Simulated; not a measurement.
# PdHfSn, PBE with spin-orbit coupling: a self-consistent calculation at fixed positions

Program: an electronic-structure code (development build), plane waves with its own PAW datasets. The cell is a crystal's, with a point defect. It was generated, and needn't be a real material.

## Input

Lengths are in Å, energies in eV and positions fractional. Keys for the starting density, mixing and convergence are left out.

```yaml
crystal:
  lattice:
    - [-0.010832, 3.114093, 3.112028]
    - [3.080092, 0.005101, 3.096095]
    - [3.089007, 3.107075, -0.003814]
  atoms:
    - { symbol: Pd, position: [0.222776, 0.282628, 0.254433], spin: 1, spin_axis: [0.70504, 0.70917, -0.00087] }
    - { symbol: Hf, position: [0.059433, 0.951066, 0.986028] }
    - { symbol: Sn, position: [0.488563, 0.507696, 0.474648] }
kpoints:
  mp_grid: { grid: [5, 5, 5], shift: [0.5, 0.0, 0.5] }
magnetization:
  noncollinear: true
  spin_orbit: true
scf:
  occupations: { method: cold, width: 0.0161 }
hamiltonian:
  pseudopotentials: { kind: paw_fr }
  xc: pbe
basis:
  ecutwfc: 420
```

## Result

- Free energy: -28742.4361 eV per cell, -9580.8120 eV per atom (its zero depends on the PAW datasets)
- Energy extrapolated to zero smearing: -28742.4361 eV per cell
- Valence electrons: 58
- k-points at the start of the run: 125
- Spin: spinor wavefunctions, with every site's spin moment under 0.01 μB

Electrons near each atom are the smooth valence density's integral over a sphere (radii in Å: Pd 1.40, Hf 1.40, Sn 1.40). The spheres may overlap, only waves up to 11 Å⁻¹ are summed, and the values aren't ionic charges.

| Atom | Electrons |
|---|---|
| Pd 1 | 17.83 |
| Hf 2 | 24.13 |
| Sn 3 | 12.60 |

Long-wave Fourier components of the smooth valence density, as the integral over the cell of the density times exp(-iG·r), in electrons:

| h k l | d, Å | Re | Im |
|---|---|---|---|
| 1 0 0 | 3.594 | 10.9 | -20.7 |
| 0 0 1 | 3.583 | 9.52 | -13.0 |
| 1 1 1 | 3.577 | 10.8 | 11.8 |
| 0 1 0 | 3.570 | 6.22 | -6.57 |
| 1 0 1 | 3.108 | 13.4 | -4.81 |
| 1 1 0 | 3.106 | 14.2 | -0.56 |
| 0 1 1 | 3.090 | 13.1 | 10.5 |
| 2 1 1 | 2.201 | 26.7 | -2.27 |
| 1 0 -1 | 2.197 | 26.1 | -4.87 |
| 0 1 -1 | 2.193 | 27.0 | 0.22 |
| 1 -1 0 | 2.192 | 24.0 | -4.67 |
| 1 1 2 | 2.191 | 27.1 | 2.67 |
| 1 2 1 | 2.184 | 26.3 | 2.88 |
| 2 1 0 | 1.877 | 4.59 | 1.21 |

This state isn't known to be the ground state.
